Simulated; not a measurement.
# Lu2O6B2, HSE06: a self-consistent calculation at fixed positions

Program: an electronic-structure code (development build), plane waves with its own PAW datasets. The cell is strained, with displaced atoms. It was generated, and needn't be a real material.

## Input

Lengths are in Å, energies in eV and positions fractional. Keys for the starting density, mixing and convergence are left out.

```yaml
crystal:
  lattice:
    - [2.461875, 4.219607, 0.008248]
    - [-2.35263, 4.156535, 0.044083]
    - [-2.428443, 1.397702, 5.408032]
  atoms:
    - { symbol: Lu, position: [0.959624, 0.006926, 0.983538] }
    - { symbol: Lu, position: [0.485864, 0.018536, 0.491355] }
    - { symbol: O, position: [0.98381, 0.742807, 0.746603] }
    - { symbol: O, position: [0.265274, 0.227569, 0.73786] }
    - { symbol: O, position: [0.516961, 0.521032, 0.734442] }
    - { symbol: O, position: [0.01347, 0.277217, 0.222135] }
    - { symbol: O, position: [0.701047, 0.862354, 0.214754] }
    - { symbol: O, position: [0.464202, 0.530536, 0.243226] }
    - { symbol: B, position: [0.251919, 0.513326, 0.732883] }
    - { symbol: B, position: [0.705958, 0.539231, 0.226835] }
kpoints:
  mp_grid: { grid: [3, 3, 2], shift: [0, 0, 0] }
magnetization:
  spin_polarized: false
scf:
  occupations: { method: fermi_dirac }
hamiltonian:
  pseudopotentials: { kind: paw }
  xc: hse06
basis:
  ecutwfc: 420
```

## Result

The hybrid ran on the mesh above. Its free energy and density were then corrected to a 5×5×4 mesh, by adding the change that a PBE run showed between the two meshes.

- Free energy: -33194.4811 eV per cell, -3319.4481 eV per atom (its zero depends on the PAW datasets)
- Valence electrons: 92
- k-points at the start of the run: 10
- Spin: not polarised

Electrons near each atom are the smooth valence density's integral over a sphere (radii in Å: Lu 1.40, O 0.95, B 1.15). The spheres may overlap, only waves up to 11 Å⁻¹ are summed, and the values aren't ionic charges.

| Atom | Electrons |
|---|---|
| Lu 1 | 23.06 |
| Lu 2 | 23.11 |
| O 3 | 6.09 |
| O 4 | 6.02 |
| O 5 | 6.06 |
| O 6 | 5.90 |
| O 7 | 5.93 |
| O 8 | 6.12 |
| B 9 | 6.57 |
| B 10 | 5.70 |

Long-wave Fourier components of the smooth valence density, as the integral over the cell of the density times exp(-iG·r), in electrons:

| h k l | d, Å | Re | Im |
|---|---|---|---|
| 0 0 1 | 5.381 | 1.35 | 1.27 |
| 1 0 0 | 4.077 | -3.01 | 2.37 |
| 1 1 0 | 4.040 | -2.14 | 5.53 |
| 0 1 1 | 4.016 | 0.07 | 0.61 |
| 1 0 -1 | 3.751 | 28.5 | 3.78 |
| 1 1 1 | 3.736 | 26.8 | 5.60 |
| 0 1 0 | 3.646 | 27.7 | -2.03 |
| 0 1 2 | 2.913 | 41.9 | 2.51 |
| 1 0 1 | 2.907 | 41.7 | 10.9 |
| 1 1 -1 | 2.887 | 40.3 | -0.13 |
| 0 0 2 | 2.690 | 5.03 | -0.75 |
| 1 0 -2 | 2.573 | 0.85 | 1.75 |
| 1 1 2 | 2.572 | -1.16 | 5.74 |
| 0 1 -1 | 2.519 | 1.27 | 2.12 |

This state isn't known to be the ground state.
